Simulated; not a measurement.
# MnSe, a composed functional: a self-consistent calculation at fixed positions

Program: an electronic-structure code (development build), plane waves with its own PAW datasets. The cell is a known structure type with other elements put in, at an estimated volume. It was generated, and needn't be a real material.

## Input

Lengths are in Å, energies in eV and positions fractional. Keys for the starting density, mixing and convergence are left out.

```yaml
crystal:
  lattice:
    - [0.0, 2.60959, 2.60959]
    - [2.60959, 0.0, 2.60959]
    - [2.60959, 2.60959, 0.0]
  atoms:
    - { symbol: Mn, position: [0.0, 0.0, 0.0], spin: 4.5 }
    - { symbol: Se, position: [0.5, 0.5, 0.5] }
kpoints:
  mp_grid: { grid: [4, 4, 4], shift: [0, 0, 0] }
magnetization:
  spin_polarized: true
scf:
  occupations: { method: cold, width: 0.0236 }
hamiltonian:
  pseudopotentials: { kind: paw }
  xc: { preset: r2scan0, exx: 0.343 }
basis:
  ecutwfc: 500
```

## Result

The hybrid ran on the mesh above. Its free energy and density were then corrected to a 6×6×6 mesh, by adding the change that an r2SCAN run showed between the two meshes.

- Free energy: -9381.7215 eV per cell, -4690.8607 eV per atom (its zero depends on the PAW datasets)
- Valence electrons: 31
- k-points at the start of the run: 8
- Spin: collinear
- Total spin moment of the cell: about 5.0 μB

Electrons near each atom are the smooth valence density's integral over a sphere (radii in Å: Mn 1.40, Se 1.40). The spheres may overlap, only waves up to 11 Å⁻¹ are summed, and the values aren't ionic charges. The spin moments are the program's own, from other spheres that don't overlap.

| Atom | Electrons | Spin moment, μB |
|---|---|---|
| Mn 1 | 13.97 | 4.55 |
| Se 2 | 15.42 | 0.14 |

Long-wave Fourier components of the smooth valence density, as its integral over the cell times exp(-iG·r), in electrons:

| h k l | d, Å | Re | Im |
|---|---|---|---|
| 0 0 1 | 3.013 | -0.67 | 0.00 |
| 0 1 0 | 3.013 | -0.67 | 0.00 |
| 1 0 0 | 3.013 | -0.67 | 0.00 |
| 1 1 1 | 3.013 | -0.67 | 0.00 |
| 0 1 1 | 2.610 | 19.4 | 0.00 |
| 1 0 1 | 2.610 | 19.4 | 0.00 |
| 1 1 0 | 2.610 | 19.4 | 0.00 |
| 0 1 -1 | 1.845 | 14.1 | 0.00 |
| 1 0 -1 | 1.845 | 14.1 | 0.00 |
| 1 1 2 | 1.845 | 14.1 | 0.00 |
| 1 -1 0 | 1.845 | 14.1 | 0.00 |
| 1 2 1 | 1.845 | 14.1 | 0.00 |
| 2 1 1 | 1.845 | 14.1 | 0.00 |
| 0 1 2 | 1.574 | -0.16 | 0.00 |

This state isn't known to be the ground state.
